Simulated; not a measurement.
# Ce4Se3O4, a composed functional: a self-consistent calculation at fixed positions

Program: an electronic-structure code (development build), plane waves with its own PAW datasets. The cell is strained, with displaced atoms. It was generated, and needn't be a real material.

## Input

Lengths are in Å, energies in eV and positions fractional. Keys for the starting density, mixing and convergence are left out.

```yaml
crystal:
  lattice:
    - [-8.329322, -0.001068, -5.0e-05]
    - [-0.000508, -3.960405, 0.000314]
    - [0.000292, 1.9797, 6.343003]
  atoms:
    - { symbol: Ce, position: [0.990371, 0.021599, 0.964975] }
    - { symbol: Ce, position: [0.516045, 0.056812, 0.052298] }
    - { symbol: Ce, position: [0.783467, 0.677296, 0.384218] }
    - { symbol: Ce, position: [0.234234, 0.679663, 0.347858] }
    - { symbol: Se, position: [0.632445, 0.350224, 0.703449] }
    - { symbol: Se, position: [0.367477, 0.378964, 0.726386] }
    - { symbol: Se, position: [0.967944, 0.334541, 0.621733] }
    - { symbol: O, position: [0.81083, 0.104053, 0.191834] }
    - { symbol: O, position: [0.245577, 0.148268, 0.174643] }
    - { symbol: O, position: [0.001051, 0.609634, 0.132388] }
    - { symbol: O, position: [0.504204, 0.679918, 0.245572] }
kpoints:
  mp_grid: { grid: [2, 5, 3], shift: [0.0, 0.0, 0.0] }
magnetization:
  spin_polarized: false
scf:
  occupations: { method: cold, width: 0.0101 }
  lower_state_search: "off"
hamiltonian:
  pseudopotentials: { kind: paw }
  xc: { exchange: rpbe, correlation: pbe }
basis:
  ecutwfc: 420
```

## Result

- Free energy: -45060.1974 eV per cell, -4096.3816 eV per atom (its zero depends on the PAW datasets)
- Energy extrapolated to zero smearing: -45060.1974 eV per cell
- Valence electrons: 120
- k-points at the start of the run: 16
- Spin: not polarised

Electrons near each atom are the smooth valence density's integral over a sphere (radii in Å: Ce 1.40, Se 1.40, O 0.95). The spheres may overlap, only waves up to 11 Å⁻¹ are summed, and the values aren't ionic charges.

| Atom | Electrons |
|---|---|
| Ce 1 | 9.59 |
| Ce 2 | 9.44 |
| Ce 3 | 9.46 |
| Ce 4 | 9.50 |
| Se 5 | 15.27 |
| Se 6 | 15.23 |
| Se 7 | 15.21 |
| O 8 | 5.77 |
| O 9 | 5.75 |
| O 10 | 5.74 |
| O 11 | 5.70 |

Long-wave Fourier components of the smooth valence density, as its integral over the cell times exp(-iG·r), in electrons:

| h k l | d, Å | Re | Im |
|---|---|---|---|
| 1 0 0 | 8.329 | 0.09 | 4.23 |
| 0 0 1 | 6.343 | -2.64 | 3.26 |
| 1 0 -1 | 5.046 | -0.12 | 2.50 |
| 1 0 1 | 5.046 | -5.68 | -10.8 |
| 2 0 0 | 4.165 | 11.5 | 9.07 |
| 0 1 0 | 3.781 | -14.9 | -20.3 |
| 0 1 -1 | 3.780 | -10.3 | 18.8 |
| 2 0 -1 | 3.481 | 11.6 | -14.3 |
| 2 0 1 | 3.481 | 9.78 | 9.89 |
| 1 1 0 | 3.443 | 6.05 | 3.60 |
| 1 1 -1 | 3.443 | 4.05 | -2.31 |
| 1 -1 0 | 3.442 | 1.75 | -0.57 |
| 1 -1 1 | 3.442 | 10.1 | 3.07 |
| 0 0 2 | 3.172 | -23.5 | -23.8 |

This state isn't known to be the ground state.
